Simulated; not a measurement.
# Sc2Au, HSE06: a self-consistent calculation at fixed positions

Program: an electronic-structure code (development build), plane waves with its own PAW datasets. The cell is a known structure type with other elements put in, then strained and with its atoms displaced. It was generated, and needn't be a real material.

## Input

Lengths are in Å, energies in eV and positions fractional. Keys for the starting density, mixing and convergence are left out.

```yaml
crystal:
  lattice:
    - [0.003252, 3.205942, 0.018557]
    - [3.216775, 0.003252, -0.061548]
    - [1.720556, 1.571267, -5.710974]
  atoms:
    - { symbol: Sc, position: [0.335707, 0.373308, 0.321275] }
    - { symbol: Sc, position: [0.694332, 0.717359, 0.673411] }
    - { symbol: Au, position: [0.079697, 0.041539, 0.964472] }
kpoints:
  mp_grid: { grid: [4, 4, 2], shift: [0, 0, 0] }
magnetization:
  spin_polarized: false
scf:
  occupations: { method: fermi_dirac }
hamiltonian:
  pseudopotentials: { kind: paw }
  xc: hse06
basis:
  ecutwfc: 420
```

## Result

The hybrid ran on the mesh above. Its free energy and density were then corrected to a 6×6×3 mesh, by adding the change that a PBE run showed between the two meshes.

- Free energy: -17425.1370 eV per cell, -5808.3790 eV per atom (its zero depends on the PAW datasets)
- Valence electrons: 41
- k-points at the start of the run: 20
- Spin: not polarised

Electrons near each atom are the smooth valence density's integral over a sphere (radii in Å: Sc 1.40, Au 1.40). The spheres may overlap, only waves up to 11 Å⁻¹ are summed, and the values aren't ionic charges.

| Atom | Electrons |
|---|---|
| Sc 1 | 9.52 |
| Sc 2 | 9.65 |
| Au 3 | 18.01 |

Long-wave Fourier components of the smooth valence density, as its integral over the cell times exp(-iG·r), in electrons:

| h k l | d, Å | Re | Im |
|---|---|---|---|
| 0 0 1 | 5.686 | 7.83 | 3.53 |
| 0 1 1 | 3.125 | 4.97 | 1.51 |
| 1 0 0 | 3.095 | 5.10 | -5.27 |
| 1 0 1 | 3.076 | 3.75 | -2.72 |
| 0 1 0 | 3.063 | 5.82 | -1.38 |
| 0 0 2 | 2.843 | 2.92 | 4.60 |
| 0 1 2 | 2.500 | 19.6 | -0.80 |
| 1 0 -1 | 2.462 | 17.4 | -7.44 |
| 1 0 2 | 2.434 | 19.4 | -1.13 |
| 0 1 -1 | 2.406 | 17.8 | -7.29 |
| 1 1 1 | 2.273 | 16.1 | -7.70 |
| 1 -1 0 | 2.267 | 17.5 | -0.25 |
| 1 -1 -1 | 2.132 | 2.76 | -4.21 |
| 1 1 2 | 2.124 | 4.97 | -1.54 |

This state isn't known to be the ground state.
